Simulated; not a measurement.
# Cl2Li2O4H8, PBE: a self-consistent calculation at fixed positions

Program: an electronic-structure code (development build), plane waves with its own PAW datasets. The cell is a known structure type with other elements put in, then strained and with its atoms displaced. It was generated, and needn't be a real material.

## Input

Lengths are in Å, energies in eV and positions fractional. Keys for the starting density, mixing and convergence are left out.

```yaml
crystal:
  lattice:
    - [5.249189, 0.009881, 0.002631]
    - [2.631421, 5.773226, -0.003814]
    - [0.886062, 2.685907, 5.660707]
  atoms:
    - { symbol: Cl, position: [0.279206, 0.115899, 0.248125] }
    - { symbol: Cl, position: [0.742496, 0.861983, 0.791901] }
    - { symbol: Li, position: [0.320008, 0.373293, 0.496111] }
    - { symbol: Li, position: [0.669927, 0.652327, 0.513726] }
    - { symbol: O, position: [0.990438, 0.716296, 0.298395] }
    - { symbol: O, position: [0.01957, 0.291232, 0.694191] }
    - { symbol: O, position: [0.602775, 0.487397, 0.290673] }
    - { symbol: O, position: [0.371903, 0.535755, 0.704601] }
    - { symbol: H, position: [0.979398, 0.851113, 0.325821] }
    - { symbol: H, position: [0.01443, 0.153036, 0.688427] }
    - { symbol: H, position: [0.809379, 0.352314, 0.316875] }
    - { symbol: H, position: [0.19409, 0.609776, 0.708986] }
    - { symbol: H, position: [0.585137, 0.623105, 0.137927] }
    - { symbol: H, position: [0.396826, 0.389414, 0.87513] }
    - { symbol: H, position: [0.9631, 0.793763, 0.117] }
    - { symbol: H, position: [0.03653, 0.210988, 0.880008] }
kpoints:
  mp_grid: { grid: [4, 4, 3], shift: [0.0, 0.5, 0.5] }
magnetization:
  spin_polarized: false
scf:
  occupations: { method: fermi_dirac }
  lower_state_search: "off"
hamiltonian:
  pseudopotentials: { kind: paw }
  xc: pbe
basis:
  ecutwfc: 420
```

## Result

- Free energy: -4973.2951 eV per cell, -310.8309 eV per atom (its zero depends on the PAW datasets)
- Energy extrapolated to zero smearing: -4973.2951 eV per cell
- Valence electrons: 52
- k-points at the start of the run: 24
- Spin: not polarised

Electrons near each atom are the smooth valence density's integral over a sphere (radii in Å: Cl 1.28, Li 1.40, O 0.95, H 0.66). The spheres may overlap, only waves up to 11 Å⁻¹ are summed, and the values aren't ionic charges.

| Atom | Electrons |
|---|---|
| Cl 1 | 6.19 |
| Cl 2 | 6.21 |
| Li 3 | 3.24 |
| Li 4 | 2.97 |
| O 5 | 6.01 |
| O 6 | 6.01 |
| O 7 | 5.97 |
| O 8 | 6.07 |
| H 9 | 1.17 |
| H 10 | 1.23 |
| H 11 | 0.87 |
| H 12 | 1.41 |
| H 13 | 1.09 |
| H 14 | 0.86 |
| H 15 | 0.89 |
| H 16 | 0.85 |

Long-wave Fourier components of the smooth valence density, as its integral over the cell times exp(-iG·r), in electrons:

| h k l | d, Å | Re | Im |
|---|---|---|---|
| 0 0 1 | 5.663 | -8.88 | -0.17 |
| 0 1 0 | 5.214 | -9.52 | 1.59 |
| 0 1 1 | 5.064 | 9.41 | -0.04 |
| 1 0 0 | 4.766 | 1.32 | -1.04 |
| 1 1 0 | 4.530 | -3.00 | 0.42 |
| 1 1 1 | 4.268 | -3.03 | 0.20 |
| 1 0 -1 | 3.746 | 0.11 | 0.37 |
| 1 0 1 | 3.554 | 0.40 | 2.45 |
| 0 1 -1 | 3.212 | 3.03 | 1.27 |
| 0 1 2 | 3.107 | -2.01 | 0.96 |
| 1 2 1 | 3.098 | 2.14 | 0.38 |
| 1 1 -1 | 3.087 | 0.24 | 1.12 |
| 1 -1 -1 | 2.999 | 19.0 | -0.07 |
| 1 -1 0 | 2.976 | 13.6 | 0.92 |

This state isn't known to be the ground state.
